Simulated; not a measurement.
# InTbAu2, a composed functional: a self-consistent calculation at fixed positions

Program: an electronic-structure code (development build), plane waves with its own PAW datasets. The cell matches entry 1510429 of the Crystallography Open Database, at 1.046 times its volume per atom.

## Input

Lengths are in Å, energies in eV and positions fractional. Keys for the starting density, mixing and convergence are left out.

```yaml
crystal:
  lattice:
    - [0.0, 3.508785, 3.508785]
    - [3.508785, 0.0, 3.508785]
    - [3.508785, 3.508785, 0.0]
  atoms:
    - { symbol: In, position: [0.0, 0.0, 0.0] }
    - { symbol: Tb, position: [0.5, 0.5, 0.5] }
    - { symbol: Au, position: [0.25, 0.25, 0.25] }
    - { symbol: Au, position: [0.75, 0.75, 0.75] }
kpoints:
  mp_grid: { grid: [5, 5, 5], shift: [0.0, 0.0, 0.0] }
magnetization:
  spin_polarized: false
scf:
  occupations: { method: fermi_dirac }
  lower_state_search: "off"
hamiltonian:
  pseudopotentials: { kind: paw }
  xc: { exchange: rpw86, correlation: lda }
basis:
  ecutwfc: 420
```

## Result

- Free energy: -42426.4827 eV per cell, -10606.6207 eV per atom (its zero depends on the PAW datasets)
- Energy extrapolated to zero smearing: -42426.0483 eV per cell
- Valence electrons: 70
- k-points at the start of the run: 10
- Spin: not polarised

Electrons near each atom are the smooth valence density's integral over a sphere (radii in Å: In 1.40, Tb 1.40, Au 1.40). The spheres may overlap, only waves up to 11 Å⁻¹ are summed, and the values aren't ionic charges.

| Atom | Electrons |
|---|---|
| In 1 | 11.50 |
| Tb 2 | 16.94 |
| Au 3 | 17.93 |
| Au 4 | 17.93 |

Long-wave Fourier components of the smooth valence density, as its integral over the cell times exp(-iG·r), in electrons:

| h k l | d, Å | Re | Im |
|---|---|---|---|
| 0 1 0 | 4.052 | -4.69 | 0.00 |
| 1 0 0 | 4.052 | -4.69 | 0.00 |
| 0 0 1 | 4.052 | -4.69 | 0.00 |
| 1 1 1 | 4.052 | -4.69 | 0.00 |
| 1 1 0 | 3.509 | -5.02 | 0.00 |
| 0 1 1 | 3.509 | -5.02 | 0.00 |
| 1 0 1 | 3.509 | -5.02 | 0.00 |
| 0 1 -1 | 2.481 | 35.4 | 0.00 |
| 1 0 -1 | 2.481 | 35.4 | 0.00 |
| 1 2 1 | 2.481 | 35.4 | 0.00 |
| 1 -1 0 | 2.481 | 35.4 | 0.00 |
| 2 1 1 | 2.481 | 35.4 | 0.00 |
| 1 1 2 | 2.481 | 35.4 | 0.00 |
| 1 2 0 | 2.116 | -3.20 | 0.00 |

A later search on this cell and these settings reached a state 116 meV per atom lower, so the state above isn't the ground state.
